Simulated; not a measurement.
# Mn2Sn2O6, PBE: a self-consistent calculation at fixed positions

Program: an electronic-structure code (development build), plane waves with its own PAW datasets. The cell is strained, with displaced atoms. It was generated, and needn't be a real material.

## Input

Lengths are in Å, energies in eV and positions fractional. Keys for the starting density, mixing and convergence are left out.

```yaml
crystal:
  lattice:
    - [-0.123623, -3.158557, 4.64344]
    - [2.558234, -1.589688, -4.581439]
    - [3.335226, 1.751363, 4.531711]
  atoms:
    - { symbol: Mn, position: [0.655581, 0.362751, 0.069775] }
    - { symbol: Mn, position: [0.371106, 0.644666, 0.908911] }
    - { symbol: Sn, position: [0.849804, 0.149541, 0.459388] }
    - { symbol: Sn, position: [0.143719, 0.818989, 0.517761] }
    - { symbol: O, position: [0.036403, 0.559969, 0.763149] }
    - { symbol: O, position: [0.476053, 0.236527, 0.727867] }
    - { symbol: O, position: [0.776192, 0.951938, 0.742493] }
    - { symbol: O, position: [0.975286, 0.504825, 0.238319] }
    - { symbol: O, position: [0.568457, 0.807409, 0.260113] }
    - { symbol: O, position: [0.201985, 0.036514, 0.23684] }
kpoints:
  mp_grid: { grid: [4, 4, 4], shift: [0.0, 0.5, 0.5] }
magnetization:
  spin_polarized: false
scf:
  occupations: { method: fermi_dirac }
  lower_state_search: "off"
hamiltonian:
  pseudopotentials: { kind: paw }
  xc: pbe
basis:
  ecutwfc: 420
```

## Result

- Free energy: -23243.7428 eV per cell, -2324.3743 eV per atom (its zero depends on the PAW datasets)
- Energy extrapolated to zero smearing: -23243.5084 eV per cell
- Valence electrons: 94
- k-points at the start of the run: 32
- Spin: not polarised

Electrons near each atom are the smooth valence density's integral over a sphere (radii in Å: Mn 1.40, Sn 1.40, O 0.95). The spheres may overlap, only waves up to 11 Å⁻¹ are summed, and the values aren't ionic charges.

| Atom | Electrons |
|---|---|
| Mn 1 | 14.09 |
| Mn 2 | 14.11 |
| Sn 3 | 12.60 |
| Sn 4 | 12.57 |
| O 5 | 5.61 |
| O 6 | 5.59 |
| O 7 | 5.62 |
| O 8 | 5.71 |
| O 9 | 5.66 |
| O 10 | 5.61 |

Long-wave Fourier components of the smooth valence density, as its integral over the cell times exp(-iG·r), in electrons:

| h k l | d, Å | Re | Im |
|---|---|---|---|
| 0 0 1 | 5.015 | 0.79 | -0.08 |
| 1 -1 1 | 4.588 | -4.60 | -0.88 |
| 1 0 0 | 4.551 | -0.07 | 2.76 |
| 0 1 0 | 4.420 | -2.76 | 3.53 |
| 1 -1 0 | 4.140 | -17.1 | -0.69 |
| 1 0 1 | 3.958 | -15.9 | -2.58 |
| 0 1 -1 | 3.935 | -17.0 | 1.72 |
| 1 0 -1 | 2.985 | -24.6 | 3.86 |
| 1 -1 2 | 2.933 | -28.1 | -1.65 |
| 0 1 1 | 2.920 | -25.0 | -3.16 |
| 2 -1 1 | 2.806 | 19.2 | -1.78 |
| 1 -2 1 | 2.736 | 28.3 | -1.52 |
| 1 1 0 | 2.667 | 21.9 | 2.52 |
| 1 -1 -1 | 2.594 | 7.02 | -1.15 |

This state isn't known to be the ground state.
